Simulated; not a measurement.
# La4Ni4O12, LDA: a self-consistent calculation at fixed positions

Program: an electronic-structure code (development build), plane waves with its own PAW datasets. The cell is strained, with displaced atoms. It was generated, and needn't be a real material.

## Input

Lengths are in Å, energies in eV and positions fractional. Keys for the starting density, mixing and convergence are left out.

```yaml
crystal:
  lattice:
    - [2.818601, 4.853848, -0.035797]
    - [-2.779299, 1.562146, 4.515165]
    - [5.558674, -3.223673, 4.551025]
  atoms:
    - { symbol: La, position: [0.998783, 0.519382, 0.255366] }
    - { symbol: La, position: [0.505826, 0.972307, 0.758511] }
    - { symbol: La, position: [0.02346, 0.502847, 0.756408] }
    - { symbol: La, position: [0.487256, 0.991225, 0.235129] }
    - { symbol: Ni, position: [0.966455, 0.007152, 0.990807], spin: 2.0 }
    - { symbol: Ni, position: [0.503298, 0.5046, 0.477891], spin: 2.0 }
    - { symbol: Ni, position: [0.996383, 0.98051, 0.500567], spin: 2.0 }
    - { symbol: Ni, position: [0.477093, 0.491114, 0.998596], spin: 2.0 }
    - { symbol: O, position: [0.296047, 0.222082, 0.520557] }
    - { symbol: O, position: [0.762707, 0.726922, 0.02986] }
    - { symbol: O, position: [0.249038, 0.788103, 0.983662] }
    - { symbol: O, position: [0.74942, 0.260049, 0.492076] }
    - { symbol: O, position: [0.449773, 0.505278, 0.253841] }
    - { symbol: O, position: [0.950907, 0.985099, 0.740183] }
    - { symbol: O, position: [0.233283, 0.283603, 0.96745] }
    - { symbol: O, position: [0.735816, 0.770818, 0.474895] }
    - { symbol: O, position: [0.249812, 0.727283, 0.517294] }
    - { symbol: O, position: [0.742193, 0.225444, 0.01569] }
    - { symbol: O, position: [0.028296, 0.986423, 0.252472] }
    - { symbol: O, position: [0.546895, 0.483213, 0.755051] }
kpoints:
  mp_grid: { grid: [3, 3, 3], shift: [0.0, 0.0, 0.5] }
magnetization:
  spin_polarized: true
scf:
  occupations: { method: fermi_dirac }
hamiltonian:
  pseudopotentials: { kind: paw }
  xc: lda
basis:
  ecutwfc: 420
```

## Result

- Free energy: -54072.6805 eV per cell, -2703.6340 eV per atom (its zero depends on the PAW datasets)
- Energy extrapolated to zero smearing: -54072.5181 eV per cell
- Valence electrons: 188
- k-points at the start of the run: 14
- Spin: collinear, with every site's spin moment under 0.01 μB

Electrons near each atom are the smooth valence density's integral over a sphere (radii in Å: La 1.40, Ni 1.38, O 0.95). The spheres may overlap, only waves up to 11 Å⁻¹ are summed, and the values aren't ionic charges.

| Atom | Electrons |
|---|---|
| La 1 | 8.10 |
| La 2 | 8.10 |
| La 3 | 8.11 |
| La 4 | 8.08 |
| Ni 5 | 18.44 |
| Ni 6 | 18.56 |
| Ni 7 | 18.25 |
| Ni 8 | 18.29 |
| O 9 | 5.53 |
| O 10 | 5.59 |
| O 11 | 5.60 |
| O 12 | 5.53 |
| O 13 | 5.66 |
| O 14 | 5.62 |
| O 15 | 5.65 |
| O 16 | 5.62 |
| O 17 | 5.60 |
| O 18 | 5.64 |
| O 19 | 5.58 |
| O 20 | 5.54 |

Long-wave Fourier components of the smooth valence density, as its integral over the cell times exp(-iG·r), in electrons:

| h k l | d, Å | Re | Im |
|---|---|---|---|
| 0 0 1 | 7.874 | 1.00 | -0.82 |
| 1 0 0 | 5.612 | -1.40 | 1.17 |
| 0 1 0 | 5.527 | 0.61 | 4.22 |
| 1 0 -1 | 4.577 | 1.15 | -2.44 |
| 1 0 1 | 4.563 | 0.82 | 2.61 |
| 0 1 1 | 4.527 | 2.48 | -1.07 |
| 0 1 -1 | 4.521 | -2.31 | -6.52 |
| 1 -1 0 | 3.965 | 54.7 | 3.27 |
| 0 0 2 | 3.937 | 54.8 | 6.37 |
| 1 1 0 | 3.912 | 55.5 | 10.2 |
| 1 -1 -1 | 3.546 | 0.36 | 8.08 |
| 1 -1 1 | 3.536 | -2.53 | 5.30 |
| 1 1 -1 | 3.505 | -0.64 | 3.36 |
| 1 1 1 | 3.502 | -2.00 | 1.59 |

This state isn't known to be the ground state.
